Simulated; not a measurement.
# Cd4Au4Eu4, PBE: a self-consistent calculation at fixed positions

Program: an electronic-structure code (development build), plane waves with its own PAW datasets. The cell is a slab in vacuum. It was generated, and needn't be a real material.

## Input

Lengths are in Å, energies in eV and positions fractional. Keys for the starting density, mixing and convergence are left out.

```yaml
crystal:
  lattice:
    - [4.402445, 0.0, 0.0]
    - [-0.073626, 11.37398, 0.0]
    - [0.0, 0.0, 16.919919]
  atoms:
    - { symbol: Cd, position: [0.254474, 0.297511, 0.192151] }
    - { symbol: Cd, position: [0.747834, 0.679662, 0.096199] }
    - { symbol: Cd, position: [0.251075, 0.73203, 0.235781] }
    - { symbol: Cd, position: [0.760893, 0.108836, 0.135617] }
    - { symbol: Au, position: [0.250635, 0.534776, 0.13149] }
    - { symbol: Au, position: [0.754043, 0.228901, 0.282981] }
    - { symbol: Au, position: [0.266376, 0.180899, 0.044262] }
    - { symbol: Au, position: [0.750316, 0.873727, 0.20196] }
    - { symbol: Eu, position: [0.239824, 0.030458, 0.281929] }
    - { symbol: Eu, position: [0.743482, 0.500409, 0.257292] }
    - { symbol: Eu, position: [0.262841, 0.9135, 0.073323] }
    - { symbol: Eu, position: [0.752629, 0.377679, 0.050182] }
kpoints:
  mp_grid: { grid: [4, 2, 1], shift: [0.5, 0.0, 0.0] }
magnetization:
  spin_polarized: false
scf:
  occupations: { method: fermi_dirac }
  lower_state_search: "off"
hamiltonian:
  pseudopotentials: { kind: paw }
  xc: pbe
basis:
  ecutwfc: 420
```

## Result

- Free energy: -120656.7602 eV per cell, -10054.7300 eV per atom (its zero depends on the PAW datasets)
- Energy extrapolated to zero smearing: -120654.8838 eV per cell
- Valence electrons: 224
- k-points at the start of the run: 4
- Spin: not polarised

Electrons near each atom are the smooth valence density's integral over a sphere (radii in Å: Cd 1.40, Au 1.40, Eu 1.40). The spheres may overlap, only waves up to 11 Å⁻¹ are summed, and the values aren't ionic charges.

| Atom | Electrons |
|---|---|
| Cd 1 | 18.84 |
| Cd 2 | 18.77 |
| Cd 3 | 18.78 |
| Cd 4 | 18.83 |
| Au 5 | 17.90 |
| Au 6 | 17.84 |
| Au 7 | 17.84 |
| Au 8 | 17.90 |
| Eu 9 | 14.71 |
| Eu 10 | 14.73 |
| Eu 11 | 14.73 |
| Eu 12 | 14.71 |

Long-wave Fourier components of the smooth valence density, as its integral over the cell times exp(-iG·r), in electrons:

| h k l | d, Å | Re | Im |
|---|---|---|---|
| 0 0 1 | 16.920 | 96.9 | -165 |
| 0 1 0 | 11.374 | 5.90 | -17.8 |
| 0 1 1 | 9.439 | -8.49 | -11.2 |
| 0 1 -1 | 9.439 | 5.40 | -2.10 |
| 0 0 2 | 8.460 | -53.7 | -96.6 |
| 0 1 2 | 6.788 | 3.41 | -1.92 |
| 0 1 -2 | 6.788 | -8.89 | -11.5 |
| 0 2 0 | 5.687 | -17.8 | -11.6 |
| 0 0 3 | 5.640 | -24.1 | -0.19 |
| 0 2 1 | 5.391 | -14.8 | 7.20 |
| 0 2 -1 | 5.391 | 0.42 | -18.1 |
| 0 1 3 | 5.053 | 5.73 | -17.8 |
| 0 1 -3 | 5.053 | 8.27 | -23.9 |
| 0 2 2 | 4.720 | 0.06 | 1.71 |

This state isn't known to be the ground state.
